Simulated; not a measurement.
# Sm8Ga4La, PBE: a self-consistent calculation at fixed positions

Program: an electronic-structure code (development build), plane waves with its own PAW datasets. The cell is a crystal's, with a point defect. It was generated, and needn't be a real material.

## Input

Lengths are in Å, energies in eV and positions fractional. Keys for the starting density, mixing and convergence are left out.

```yaml
crystal:
  lattice:
    - [-0.106102, 0.067056, 5.151125]
    - [6.189531, -6.010417, 2.372107]
    - [6.20464, 5.919423, -2.621441]
  atoms:
    - { symbol: Sm, position: [0.40071, 0.706933, 0.541832] }
    - { symbol: Sm, position: [0.159293, 0.454167, 0.743076] }
    - { symbol: Sm, position: [0.664595, 0.266654, 0.480005] }
    - { symbol: Sm, position: [0.840189, 0.540834, 0.277317] }
    - { symbol: Sm, position: [0.445518, 0.038548, 0.937555] }
    - { symbol: Ga, position: [0.217298, 0.102456, 0.624232] }
    - { symbol: Ga, position: [0.406506, 0.371651, 0.138768] }
    - { symbol: Ga, position: [0.764427, 0.860945, 0.362678] }
    - { symbol: Ga, position: [0.635436, 0.658899, 0.846518] }
    - { symbol: La, position: [0.103199, 0.092709, 0.284797] }
    - { symbol: Sm, position: [0.184295, 0.724037, 0.059235] }
    - { symbol: Sm, position: [0.810255, 0.922394, 0.71273] }
    - { symbol: Sm, position: [0.83906, 0.292151, 0.943489] }
kpoints:
  mp_grid: { grid: [4, 2, 2], shift: [0.5, 0.5, 0.0] }
magnetization:
  spin_polarized: false
scf:
  occupations: { method: fermi_dirac }
  lower_state_search: "off"
hamiltonian:
  pseudopotentials: { kind: paw }
  xc: pbe
basis:
  ecutwfc: 420
```

## Result

- Free energy: -87305.7744 eV per cell, -6715.8288 eV per atom (its zero depends on the PAW datasets)
- Energy extrapolated to zero smearing: -87302.7291 eV per cell
- Valence electrons: 191
- k-points at the start of the run: 8
- Spin: not polarised

Electrons near each atom are the smooth valence density's integral over a sphere (radii in Å: Sm 1.40, Ga 1.40, La 1.40). The spheres may overlap, only waves up to 11 Å⁻¹ are summed, and the values aren't ionic charges.

| Atom | Electrons |
|---|---|
| Sm 1 | 13.76 |
| Sm 2 | 13.68 |
| Sm 3 | 13.74 |
| Sm 4 | 13.72 |
| Sm 5 | 13.77 |
| Ga 6 | 12.16 |
| Ga 7 | 12.00 |
| Ga 8 | 11.91 |
| Ga 9 | 12.06 |
| La 10 | 8.26 |
| Sm 11 | 13.69 |
| Sm 12 | 13.79 |
| Sm 13 | 13.77 |

Long-wave Fourier components of the smooth valence density, as its integral over the cell times exp(-iG·r), in electrons:

| h k l | d, Å | Re | Im |
|---|---|---|---|
| 0 1 0 | 8.677 | -2.10 | 1.02 |
| 0 0 1 | 8.556 | 1.79 | 12.4 |
| 0 1 1 | 6.193 | -11.2 | 6.78 |
| 0 1 -1 | 5.997 | -9.70 | -13.9 |
| 1 0 -1 | 4.822 | -7.13 | -4.78 |
| 1 0 0 | 4.774 | -6.34 | 7.92 |
| 1 1 -1 | 4.686 | -8.93 | 11.4 |
| 1 1 0 | 4.686 | -4.00 | -2.90 |
| 0 2 0 | 4.339 | -6.86 | -1.41 |
| 0 0 2 | 4.278 | 0.70 | 4.69 |
| 0 2 1 | 3.921 | 8.63 | 8.58 |
| 0 1 2 | 3.887 | 6.24 | -4.33 |
| 1 -1 -1 | 3.862 | 7.74 | -7.30 |
| 0 2 -1 | 3.820 | -3.83 | -4.79 |

This state isn't known to be the ground state.
